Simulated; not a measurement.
# Ge, PBE: a self-consistent calculation at fixed positions

Program: an electronic-structure code (development build), plane waves with its own PAW datasets. The system is an isolated atom, molecule or cluster in a periodic box.

## Input

Lengths are in Å, energies in eV and positions fractional. Keys for the starting density, mixing and convergence are left out.

```yaml
crystal:
  lattice:
    - [5.885928, 0.0, 0.0]
    - [0.0, 8.837012, 0.0]
    - [0.0, 0.0, 9.126687]
  atoms:
    - { symbol: Ge, position: [0.855886, 0.563645, 0.632679] }
kpoints:
  mp_grid: { grid: [1, 1, 1], shift: [0.0, 0.0, 0.0] }
magnetization:
  spin_polarized: false
scf:
  occupations: { method: fermi_dirac }
  lower_state_search: "off"
hamiltonian:
  pseudopotentials: { kind: paw }
  xc: pbe
basis:
  ecutwfc: 420
```

## Result

- Free energy: -4290.8025 eV per cell, -4290.8025 eV per atom (its zero depends on the PAW datasets)
- Energy extrapolated to zero smearing: -4290.6196 eV per cell
- Valence electrons: 14
- k-points at the start of the run: 1
- Spin: not polarised

Electrons near each atom are the smooth valence density's integral over a sphere (radii in Å: Ge 1.40). The spheres may overlap, only waves up to 11 Å⁻¹ are summed, and the values aren't ionic charges.

| Atom | Electrons |
|---|---|
| Ge 1 | 12.31 |

Long-wave Fourier components of the smooth valence density, as its integral over the cell times exp(-iG·r), in electrons:

| h k l | d, Å | Re | Im |
|---|---|---|---|
| 0 0 1 | 9.127 | -8.87 | 9.77 |
| 0 1 0 | 8.837 | -12.1 | 5.12 |
| 0 1 1 | 6.349 | 4.13 | -11.8 |
| 0 1 -1 | 6.349 | 11.3 | 5.24 |
| 1 0 0 | 5.886 | 7.68 | 9.79 |
| 1 0 1 | 4.947 | -11.8 | -0.85 |
| 1 0 -1 | 4.947 | 1.99 | -11.7 |
| 1 1 0 | 4.899 | -10.3 | -5.73 |
| 1 -1 0 | 4.899 | -3.10 | -11.4 |
| 0 0 2 | 4.563 | -1.10 | -11.4 |
| 0 2 0 | 4.418 | 7.87 | -8.09 |
| 1 1 1 | 4.316 | 10.7 | -3.65 |
| 1 1 -1 | 4.316 | 2.60 | 11.0 |
| 1 -1 1 | 4.316 | 10.1 | 5.15 |

This state isn't known to be the ground state.
